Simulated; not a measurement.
# CoF3, PBE +U: a self-consistent calculation at fixed positions

Program: an electronic-structure code (development build), plane waves with its own PAW datasets. The cell is a known structure type with other elements put in, at an estimated volume. It was generated, and needn't be a real material.

## Input

Lengths are in Å, energies in eV and positions fractional. Keys for the starting density, mixing and convergence are left out.

```yaml
crystal:
  lattice:
    - [3.83143051, 0.0, 0.0]
    - [0.0, 3.83143051, 0.0]
    - [0.0, 0.0, 3.83143051]
  atoms:
    - { symbol: Co, position: [0.0, 0.0, 0.0], spin: 4.0 }
    - { symbol: F, position: [0.5, 0.0, 0.0] }
    - { symbol: F, position: [0.0, 0.5, 0.0] }
    - { symbol: F, position: [0.0, 0.0, 0.5] }
kpoints:
  mp_grid: { grid: [5, 5, 5], shift: [0.5, 0.5, 0.5] }
magnetization:
  spin_polarized: true
scf:
  occupations: { method: fermi_dirac, width: 0.0449 }
hamiltonian:
  pseudopotentials: { kind: paw }
  xc: pbe
  hubbard:
    projectors: all-electron-ortho-atomic
    sites: [{ species: Co, l: d, u_eff: 3.65 }]
basis:
  ecutwfc: 420
```

## Result

- Free energy: -7548.2680 eV per cell, -1887.0670 eV per atom (its zero depends on the PAW datasets)
- Energy extrapolated to zero smearing: -7548.2678 eV per cell
- Valence electrons: 38
- k-points at the start of the run: 63 (the crystal's symmetry wasn't imposed)
- Spin: collinear
- Total spin moment of the cell: about 4.0 μB

Electrons near each atom are the smooth valence density's integral over a sphere (radii in Å: Co 1.39, F 0.96). The spheres may overlap, only waves up to 11 Å⁻¹ are summed, and the values aren't ionic charges. The spin moments are the program's own, from other spheres that don't overlap.

| Atom | Electrons | Spin moment, μB |
|---|---|---|
| Co 1 | 16.93 | 3.15 |
| F 2 | 6.72 | 0.21 |
| F 3 | 6.72 | 0.21 |
| F 4 | 6.73 | 0.18 |

Eigenvalues of the Hubbard occupation matrices (spin up; spin down):

- Co 1 3d: 0.99 0.99 1.00 1.00 1.00; 0.13 0.16 0.22 0.23 1.00

Long-wave Fourier components of the smooth valence density, as the integral over the cell of the density times exp(-iG·r), in electrons:

| h k l | d, Å | Re | Im |
|---|---|---|---|
| 0 0 1 | 3.831 | 19.4 | 0.00 |
| 0 1 0 | 3.831 | 19.5 | 0.00 |
| 1 0 0 | 3.831 | 19.5 | 0.00 |
| 0 1 1 | 2.709 | 6.36 | 0.00 |
| 0 1 -1 | 2.709 | 6.37 | 0.00 |
| 1 0 1 | 2.709 | 6.37 | 0.00 |
| 1 0 -1 | 2.709 | 6.36 | 0.00 |
| 1 1 0 | 2.709 | 6.49 | 0.00 |
| 1 -1 0 | 2.709 | 6.32 | 0.00 |
| 1 1 1 | 2.212 | -2.95 | 0.00 |
| 1 1 -1 | 2.212 | -2.95 | 0.00 |
| 1 -1 1 | 2.212 | -3.03 | 0.00 |
| 1 -1 -1 | 2.212 | -3.04 | 0.00 |
| 0 0 2 | 1.916 | 20.4 | 0.00 |

This state isn't known to be the ground state.
